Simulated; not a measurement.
# Pt3BNd, PBE with spin-orbit coupling: a self-consistent calculation at fixed positions

Program: an electronic-structure code (development build), plane waves with its own PAW datasets. The cell matches entry 1511262 of the Crystallography Open Database, at 0.997 times its volume per atom.

## Input

Lengths are in Å, energies in eV and positions fractional. Keys for the starting density, mixing and convergence are left out.

```yaml
crystal:
  lattice:
    - [3.984762, 0.0, 0.0]
    - [0.0, 3.984762, 0.0]
    - [0.0, 0.0, 5.042137]
  atoms:
    - { symbol: Pt, position: [0.5, 0.5, 0.1059] }
    - { symbol: B, position: [0.5, 0.5, 0.662] }
    - { symbol: Pt, position: [0.0, 0.5, 0.5] }
    - { symbol: Pt, position: [0.5, 0.0, 0.5] }
    - { symbol: Nd, position: [0.0, 0.0, 0.0], spin: 3, spin_axis: [-0.3807, -0.90602, -0.18491] }
kpoints:
  mp_grid: { grid: [5, 5, 4], shift: [0.5, 0.5, 0.0] }
magnetization:
  noncollinear: true
  spin_orbit: true
scf:
  occupations: { method: fermi_dirac, width: 0.1349 }
hamiltonian:
  pseudopotentials: { kind: paw_fr }
  xc: pbe
basis:
  ecutwfc: 420
```

## Result

- Free energy: -45171.0059 eV per cell, -9034.2012 eV per atom (its zero depends on the PAW datasets)
- Energy extrapolated to zero smearing: -45170.8881 eV per cell
- Valence electrons: 71
- k-points at the start of the run: 100
- Spin: spinor wavefunctions
- Total spin moment of the cell: about (-2.0, -2.2, -0.2) μB

Electrons near each atom are the smooth valence density's integral over a sphere (radii in Å: Pt 1.40, B 1.15, Nd 1.40). The spheres may overlap, only waves up to 11 Å⁻¹ are summed, and the values aren't ionic charges. The spin moments are the program's own, under a smooth weight round each atom that overlaps its neighbours', so an atom can show some of a neighbour's spin and they needn't add up to the total.

| Atom | Electrons | Spin moment (x, y, z), μB |
|---|---|---|
| Pt 1 | 17.20 | 0.02, 0.02, 0.00 |
| B 2 | 3.14 | 0.01, 0.01, 0.00 |
| Pt 3 | 17.20 | 0.01, 0.01, 0.00 |
| Pt 4 | 17.20 | 0.01, 0.01, 0.00 |
| Nd 5 | 11.65 | -1.90, -2.05, -0.18 |

Long-wave Fourier components of the smooth valence density, as its integral over the cell times exp(-iG·r), in electrons:

| h k l | d, Å | Re | Im |
|---|---|---|---|
| 0 0 1 | 5.042 | -8.83 | -7.24 |
| 0 1 0 | 3.985 | -6.45 | 0.00 |
| 1 0 0 | 3.985 | -6.45 | 0.00 |
| 0 1 1 | 3.126 | -1.30 | 5.67 |
| 0 1 -1 | 3.126 | -1.30 | -5.67 |
| 1 0 1 | 3.126 | -1.30 | 5.67 |
| 1 0 -1 | 3.126 | -1.30 | -5.67 |
| 1 1 0 | 2.818 | -2.93 | 0.00 |
| 1 -1 0 | 2.818 | -2.93 | 0.00 |
| 0 0 2 | 2.521 | 24.8 | -9.66 |
| 1 1 1 | 2.460 | 28.6 | -4.58 |
| 1 1 -1 | 2.460 | 28.6 | 4.59 |
| 1 -1 1 | 2.460 | 28.6 | -4.58 |
| 1 -1 -1 | 2.460 | 28.6 | 4.58 |

This state isn't known to be the ground state. An open f shell has many self-consistent states, and a run often ends in a higher one.
